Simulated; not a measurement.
# Nd4Sb4Ag4, r2SCAN +U: a self-consistent calculation at fixed positions

Program: an electronic-structure code (development build), plane waves with its own PAW datasets. The cell is a known structure type with other elements put in, then strained and with its atoms displaced. It was generated, and needn't be a real material.

## Input

Lengths are in Å, energies in eV and positions fractional. Keys for the starting density, mixing and convergence are left out.

```yaml
crystal:
  lattice:
    - [7.821675, -0.006674, 0.009753]
    - [-0.003974, 4.75267, -0.033068]
    - [0.01062, -0.060466, 8.630666]
  atoms:
    - { symbol: Nd, position: [0.020648, 0.26277, 0.731808] }
    - { symbol: Nd, position: [0.490005, 0.754244, 0.190824] }
    - { symbol: Nd, position: [0.531047, 0.289504, 0.819217] }
    - { symbol: Nd, position: [0.981347, 0.788816, 0.300692] }
    - { symbol: Sb, position: [0.310717, 0.275633, 0.395772] }
    - { symbol: Sb, position: [0.234616, 0.740417, 0.901641] }
    - { symbol: Sb, position: [0.754354, 0.271458, 0.129366] }
    - { symbol: Sb, position: [0.720595, 0.755947, 0.609581] }
    - { symbol: Ag, position: [0.138118, 0.276018, 0.049526] }
    - { symbol: Ag, position: [0.358364, 0.730214, 0.583862] }
    - { symbol: Ag, position: [0.681524, 0.278681, 0.449769] }
    - { symbol: Ag, position: [0.850057, 0.76529, 0.914182] }
kpoints:
  mp_grid: { grid: [3, 4, 2], shift: [0.5, 0.5, 0.0] }
magnetization:
  spin_polarized: false
scf:
  occupations: { method: fermi_dirac }
hamiltonian:
  pseudopotentials: { kind: paw }
  xc: r2scan
  hubbard:
    projectors: all-electron-ortho-atomic
    sites: [{ species: Nd, l: f, u: 5.8, j: 0.59 }]
basis:
  ecutwfc: 500
```

## Result

- Free energy: -85783.6854 eV per cell, -7148.6404 eV per atom (its zero depends on the PAW datasets)
- Energy extrapolated to zero smearing: -85783.5645 eV per cell
- Valence electrons: 192
- k-points at the start of the run: 12
- Spin: not polarised

Electrons near each atom are the smooth valence density's integral over a sphere (radii in Å: Nd 1.40, Sb 1.40, Ag 1.40). The spheres may overlap, only waves up to 11 Å⁻¹ are summed, and the values aren't ionic charges.

| Atom | Electrons |
|---|---|
| Nd 1 | 11.62 |
| Nd 2 | 11.61 |
| Nd 3 | 11.61 |
| Nd 4 | 11.56 |
| Sb 5 | 13.18 |
| Sb 6 | 13.29 |
| Sb 7 | 13.25 |
| Sb 8 | 13.26 |
| Ag 9 | 18.12 |
| Ag 10 | 18.09 |
| Ag 11 | 18.14 |
| Ag 12 | 18.08 |

Eigenvalues of the Hubbard occupation matrices (for one spin):

- Nd 1 4f: 0.00 0.00 0.00 0.00 0.00 0.91 0.97
- Nd 2 4f: 0.00 0.00 0.00 0.00 0.01 0.87 0.98
- Nd 3 4f: 0.00 0.00 0.00 0.01 0.01 0.88 0.98
- Nd 4 4f: 0.00 0.00 0.00 0.00 0.00 0.91 0.97

Long-wave Fourier components of the smooth valence density, as its integral over the cell times exp(-iG·r), in electrons:

| h k l | d, Å | Re | Im |
|---|---|---|---|
| 0 0 1 | 8.630 | 3.51 | 5.74 |
| 1 0 0 | 7.822 | -2.54 | 5.41 |
| 1 0 1 | 5.803 | 30.3 | -3.81 |
| 1 0 -1 | 5.788 | 26.4 | -6.60 |
| 0 1 0 | 4.752 | -10.3 | 0.52 |
| 0 0 2 | 4.315 | 18.6 | 3.80 |
| 0 1 -1 | 4.188 | 20.3 | 0.98 |
| 0 1 1 | 4.138 | -17.9 | -2.26 |
| 1 -1 0 | 4.064 | 2.79 | 5.09 |
| 1 1 0 | 4.058 | 8.01 | 1.31 |
| 2 0 0 | 3.911 | -25.5 | 2.42 |
| 1 0 2 | 3.782 | 1.16 | 4.40 |
| 1 0 -2 | 3.774 | -5.48 | -11.1 |
| 1 -1 1 | 3.696 | 2.23 | 5.63 |

This state isn't known to be the ground state.
